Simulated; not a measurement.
# Mo2As4, PBE: a self-consistent calculation at fixed positions

Program: an electronic-structure code (development build), plane waves with its own PAW datasets. The cell is a slab in vacuum. It was generated, and needn't be a real material.

## Input

Lengths are in Å, energies in eV and positions fractional. Keys for the starting density, mixing and convergence are left out.

```yaml
crystal:
  lattice:
    - [5.100498, 0.0, 0.0]
    - [-1.42191, 6.821526, 0.0]
    - [0.0, 0.0, 14.512451]
  atoms:
    - { symbol: Mo, position: [0.291196, 0.746683, 0.117046] }
    - { symbol: Mo, position: [0.429875, 0.386937, 0.186362] }
    - { symbol: As, position: [0.071714, 0.054444, 0.188544] }
    - { symbol: As, position: [0.644484, 0.081613, 0.123117] }
    - { symbol: As, position: [0.745435, 0.634463, 0.060755] }
    - { symbol: As, position: [0.173506, 0.401624, 0.020416] }
kpoints:
  mp_grid: { grid: [4, 3, 1], shift: [0.5, 0.5, 0.0] }
magnetization:
  spin_polarized: false
scf:
  occupations: { method: fermi_dirac }
  lower_state_search: "off"
hamiltonian:
  pseudopotentials: { kind: paw }
  xc: pbe
basis:
  ecutwfc: 420
```

## Result

- Free energy: -29330.2456 eV per cell, -4888.3743 eV per atom (its zero depends on the PAW datasets)
- Energy extrapolated to zero smearing: -29330.1135 eV per cell
- Valence electrons: 88
- k-points at the start of the run: 6
- Spin: not polarised

Electrons near each atom are the smooth valence density's integral over a sphere (radii in Å: Mo 1.40, As 1.40). The spheres may overlap, only waves up to 11 Å⁻¹ are summed, and the values aren't ionic charges.

| Atom | Electrons |
|---|---|
| Mo 1 | 12.33 |
| Mo 2 | 12.31 |
| As 3 | 13.95 |
| As 4 | 13.95 |
| As 5 | 13.81 |
| As 6 | 13.68 |

Long-wave Fourier components of the smooth valence density, as its integral over the cell times exp(-iG·r), in electrons:

| h k l | d, Å | Re | Im |
|---|---|---|---|
| 0 0 1 | 14.512 | 59.6 | -52.8 |
| 0 0 2 | 7.256 | 6.39 | -57.9 |
| 0 1 0 | 6.822 | -4.86 | -4.64 |
| 0 1 1 | 6.173 | -14.8 | -5.76 |
| 0 1 -1 | 6.173 | -4.60 | 7.74 |
| 1 0 0 | 4.993 | -3.61 | -9.39 |
| 0 1 2 | 4.970 | -17.5 | 4.06 |
| 0 1 -2 | 4.970 | -19.9 | 13.3 |
| 0 0 3 | 4.838 | -20.0 | -25.3 |
| 1 0 1 | 4.721 | -7.92 | 1.21 |
| 1 0 -1 | 4.721 | 4.33 | -8.88 |
| 1 -1 0 | 4.489 | 12.0 | 7.87 |
| 1 -1 1 | 4.289 | 3.60 | -0.95 |
| 1 -1 -1 | 4.289 | 3.22 | 17.9 |

This state isn't known to be the ground state.
